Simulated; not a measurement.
# As4Ni4, r2SCAN: a self-consistent calculation at fixed positions

Program: an electronic-structure code (development build), plane waves with its own PAW datasets. The cell is a known structure type with other elements put in, at an estimated volume. It was generated, and needn't be a real material.

## Input

Lengths are in Å, energies in eV and positions fractional. Keys for the starting density, mixing and convergence are left out.

```yaml
crystal:
  lattice:
    - [5.783144, 0.0, 0.0]
    - [0.0, 3.341072, 0.0]
    - [0.0, 0.0, 6.527108]
  atoms:
    - { symbol: As, position: [0.19, 0.25, 0.57] }
    - { symbol: As, position: [0.31, 0.75, 0.07] }
    - { symbol: As, position: [0.69, 0.25, 0.93] }
    - { symbol: As, position: [0.81, 0.75, 0.43] }
    - { symbol: Ni, position: [0.005, 0.25, 0.2] }
    - { symbol: Ni, position: [0.495, 0.75, 0.7] }
    - { symbol: Ni, position: [0.505, 0.25, 0.3] }
    - { symbol: Ni, position: [0.995, 0.75, 0.8] }
kpoints:
  mp_grid: { grid: [3, 5, 3], shift: [0.5, 0.5, 0.0] }
magnetization:
  spin_polarized: false
scf:
  occupations: { method: methfessel_paxton, width: 0.2112 }
  lower_state_search: "off"
hamiltonian:
  pseudopotentials: { kind: paw }
  xc: r2scan
basis:
  ecutwfc: 500
```

## Result

- Free energy: -42839.9263 eV per cell, -5354.9908 eV per atom (its zero depends on the PAW datasets)
- Energy extrapolated to zero smearing: -42839.9247 eV per cell
- Valence electrons: 132
- k-points at the start of the run: 12
- Spin: not polarised

Electrons near each atom are the smooth valence density's integral over a sphere (radii in Å: As 1.40, Ni 1.38). The spheres may overlap, only waves up to 11 Å⁻¹ are summed, and the values aren't ionic charges.

| Atom | Electrons |
|---|---|
| As 1 | 14.12 |
| As 2 | 14.12 |
| As 3 | 14.12 |
| As 4 | 14.12 |
| Ni 5 | 17.58 |
| Ni 6 | 17.58 |
| Ni 7 | 17.58 |
| Ni 8 | 17.58 |

Long-wave Fourier components of the smooth valence density, as the integral over the cell of the density times exp(-iG·r), in electrons:

| h k l | d, Å | Re | Im |
|---|---|---|---|
| 1 0 1 | 4.329 | 3.12 | 0.00 |
| 1 0 -1 | 4.329 | 3.12 | 0.00 |
| 0 0 2 | 3.264 | -18.9 | 0.00 |
| 0 1 1 | 2.974 | -34.6 | 0.00 |
| 0 1 -1 | 2.974 | 34.6 | 0.00 |
| 2 0 0 | 2.892 | 24.9 | 0.00 |
| 1 0 2 | 2.842 | -28.6 | 0.00 |
| 1 0 -2 | 2.842 | 28.6 | 0.00 |
| 1 1 1 | 2.645 | 30.3 | 0.00 |
| 1 1 -1 | 2.645 | 30.3 | 0.00 |
| 1 -1 1 | 2.645 | -30.3 | 0.00 |
| 1 -1 -1 | 2.645 | -30.3 | 0.00 |
| 2 0 1 | 2.644 | 7.68 | 0.00 |
| 2 0 -1 | 2.644 | -7.68 | 0.00 |

This state isn't known to be the ground state. Spin polarisation was switched off, and a magnetic state may lie much lower.
